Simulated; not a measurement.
# As4Co6Li, r2SCAN: a self-consistent calculation at fixed positions

Program: an electronic-structure code (development build), plane waves with its own PAW datasets. The cell is a known structure type with other elements put in, then strained and with its atoms displaced. It was generated, and needn't be a real material.

## Input

Lengths are in Å, energies in eV and positions fractional. Keys for the starting density, mixing and convergence are left out.

```yaml
crystal:
  lattice:
    - [0.031916, 5.076665, 0.021789]
    - [4.445257, -2.51069, -0.029865]
    - [2.998959, -0.009897, -6.682243]
  atoms:
    - { symbol: As, position: [0.382658, 0.679784, 0.510198] }
    - { symbol: As, position: [0.720201, 0.359919, 0.49312] }
    - { symbol: As, position: [0.130453, 0.272139, 0.853125] }
    - { symbol: As, position: [0.839526, 0.740646, 0.110814] }
    - { symbol: Co, position: [0.371559, 0.692909, 0.208678] }
    - { symbol: Co, position: [0.649245, 0.26986, 0.791022] }
    - { symbol: Li, position: [0.978464, 0.030747, 0.516086] }
    - { symbol: Co, position: [0.633279, 0.733426, 0.806513] }
    - { symbol: Co, position: [0.853788, 0.253376, 0.177099] }
    - { symbol: Co, position: [0.39493, 0.255106, 0.189487] }
    - { symbol: Co, position: [0.068582, 0.688743, 0.78735] }
kpoints:
  mp_grid: { grid: [4, 5, 3], shift: [0.5, 0.0, 0.0] }
magnetization:
  spin_polarized: false
scf:
  occupations: { method: fermi_dirac }
  lower_state_search: "off"
hamiltonian:
  pseudopotentials: { kind: paw }
  xc: r2scan
basis:
  ecutwfc: 500
```

## Result

- Free energy: -50444.8967 eV per cell, -4585.8997 eV per atom (its zero depends on the PAW datasets)
- Energy extrapolated to zero smearing: -50444.6726 eV per cell
- Valence electrons: 165
- k-points at the start of the run: 30
- Spin: not polarised

Electrons near each atom are the smooth valence density's integral over a sphere (radii in Å: As 1.40, Co 1.39, Li 1.40). The spheres may overlap, only waves up to 11 Å⁻¹ are summed, and the values aren't ionic charges.

| Atom | Electrons |
|---|---|
| As 1 | 14.28 |
| As 2 | 14.31 |
| As 3 | 14.58 |
| As 4 | 14.49 |
| Co 5 | 16.88 |
| Co 6 | 17.19 |
| Li 7 | 3.19 |
| Co 8 | 16.88 |
| Co 9 | 16.69 |
| Co 10 | 16.72 |
| Co 11 | 17.01 |

Long-wave Fourier components of the smooth valence density, as its integral over the cell times exp(-iG·r), in electrons:

| h k l | d, Å | Re | Im |
|---|---|---|---|
| 0 0 1 | 6.669 | 19.1 | 4.03 |
| 0 1 1 | 4.361 | -4.81 | -6.50 |
| 1 0 0 | 4.334 | -12.2 | 14.1 |
| 1 -1 0 | 4.276 | -9.86 | 4.44 |
| 0 1 0 | 4.062 | -27.2 | -0.66 |
| 1 0 1 | 4.050 | 3.93 | 12.8 |
| 1 -1 -1 | 4.036 | 8.15 | -0.15 |
| 0 1 2 | 3.343 | 3.81 | 0.80 |
| 0 0 2 | 3.335 | -40.6 | -6.18 |
| 1 0 -1 | 3.325 | 20.4 | -6.50 |
| 1 -1 1 | 3.280 | 22.4 | -2.69 |
| 1 -1 -2 | 2.974 | 8.88 | 0.78 |
| 0 1 -1 | 2.967 | 13.3 | 0.41 |
| 1 0 2 | 2.966 | 7.71 | 5.80 |

This state isn't known to be the ground state.
